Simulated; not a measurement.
# Cs4Co4O12, PBE +U: a self-consistent calculation at fixed positions

Program: an electronic-structure code (development build), plane waves with its own PAW datasets. The cell is a known structure type with other elements put in, at an estimated volume. It was generated, and needn't be a real material.

## Input

Lengths are in Å, energies in eV and positions fractional. Keys for the starting density, mixing and convergence are left out.

```yaml
crystal:
  lattice:
    - [3.01362506, 1.73992174, 5.00231519]
    - [-3.01362506, 5.21976622, 0.0]
    - [9.04087519, -1.73992174, -5.00231519]
  atoms:
    - { symbol: Cs, position: [0.0, 0.0, 0.0] }
    - { symbol: Cs, position: [0.5, 0.0, 0.5] }
    - { symbol: Cs, position: [0.0, 0.5, 0.5] }
    - { symbol: Cs, position: [0.5, 0.5, 0.0] }
    - { symbol: Co, position: [0.44306, 0.77847, 0.77847], spin: 3.0 }
    - { symbol: Co, position: [0.94306, 0.77847, 0.27847], spin: 3.0 }
    - { symbol: Co, position: [0.44306, 0.27847, 0.27847], spin: -3.0 }
    - { symbol: Co, position: [0.94306, 0.27847, 0.77847], spin: -3.0 }
    - { symbol: O, position: [0.13048, 0.06401, 0.27091] }
    - { symbol: O, position: [0.63048, 0.06401, 0.77091] }
    - { symbol: O, position: [0.39778, 0.47781, 0.53821] }
    - { symbol: O, position: [0.89778, 0.47781, 0.03821] }
    - { symbol: O, position: [0.19088, 0.59861, 0.33131] }
    - { symbol: O, position: [0.69088, 0.59861, 0.83131] }
    - { symbol: O, position: [0.39778, 0.09861, 0.03821] }
    - { symbol: O, position: [0.89778, 0.09861, 0.53821] }
    - { symbol: O, position: [0.19088, 0.56401, 0.83131] }
    - { symbol: O, position: [0.69088, 0.56401, 0.33131] }
    - { symbol: O, position: [0.13048, 0.97781, 0.77091] }
    - { symbol: O, position: [0.63048, 0.97781, 0.27091] }
kpoints:
  mp_grid: { grid: [3, 4, 2], shift: [0.0, 0.0, 0.5] }
magnetization:
  spin_polarized: true
scf:
  occupations: { method: fermi_dirac }
hamiltonian:
  pseudopotentials: { kind: paw }
  xc: pbe
  hubbard:
    projectors: all-electron-ortho-atomic
    sites: [{ species: Co, l: d, u_eff: 3.67 }]
total_charge: -1
basis:
  ecutwfc: 420
```

## Result

- Free energy: -49956.6785 eV per cell, -2497.8339 eV per atom (its zero depends on the PAW datasets)
- Energy extrapolated to zero smearing: -49956.4646 eV per cell
- Valence electrons: 177
- k-points at the start of the run: 12 (the crystal's symmetry wasn't imposed)
- Spin: collinear
- Total spin moment of the cell: about -11.0 μB

Electrons near each atom are the smooth valence density's integral over a sphere (radii in Å: Cs 1.40, Co 1.39, O 0.95). The spheres may overlap, only waves up to 11 Å⁻¹ are summed, and the values aren't ionic charges. The spin moments are the program's own, from other spheres that don't overlap.

| Atom | Electrons | Spin moment, μB |
|---|---|---|
| Cs 1 | 6.77 | -0.21 |
| Cs 2 | 6.77 | -0.20 |
| Cs 3 | 6.76 | -0.21 |
| Cs 4 | 6.77 | -0.21 |
| Co 5 | 16.13 | 2.37 |
| Co 6 | 16.13 | 2.36 |
| Co 7 | 16.12 | -2.72 |
| Co 8 | 16.12 | -2.72 |
| O 9 | 5.46 | -0.69 |
| O 10 | 5.46 | -0.70 |
| O 11 | 5.46 | -0.69 |
| O 12 | 5.46 | -0.69 |
| O 13 | 5.46 | -0.69 |
| O 14 | 5.46 | -0.69 |
| O 15 | 5.46 | -0.73 |
| O 16 | 5.46 | -0.73 |
| O 17 | 5.46 | -0.73 |
| O 18 | 5.46 | -0.73 |
| O 19 | 5.46 | -0.73 |
| O 20 | 5.46 | -0.73 |

Long-wave Fourier components of the smooth valence density, as its integral over the cell times exp(-iG·r), in electrons:

| h k l | d, Å | Re | Im |
|---|---|---|---|
| 1 0 -1 | 5.002 | -0.04 | 0.02 |
| 1 1 -1 | 4.285 | -45.4 | -33.5 |
| 0 0 2 | 4.285 | -45.4 | 33.5 |
| 1 -1 1 | 4.285 | -45.4 | -33.5 |
| 1 1 -2 | 3.849 | -0.01 | 0.02 |
| 0 1 1 | 3.492 | -0.05 | 0.03 |
| 0 1 -3 | 3.492 | 0.02 | 0.01 |
| 1 -1 -1 | 3.046 | 40.7 | 20.1 |
| 1 1 -3 | 3.046 | 40.7 | 20.1 |
| 2 0 0 | 3.046 | 40.6 | 20.1 |
| 1 1 1 | 3.014 | 41.8 | -0.03 |
| 0 2 -2 | 3.014 | 41.8 | 0.04 |
| 1 -1 3 | 3.014 | 41.8 | 0.03 |
| 0 2 -1 | 2.843 | -0.01 | -0.03 |

This state isn't known to be the ground state.
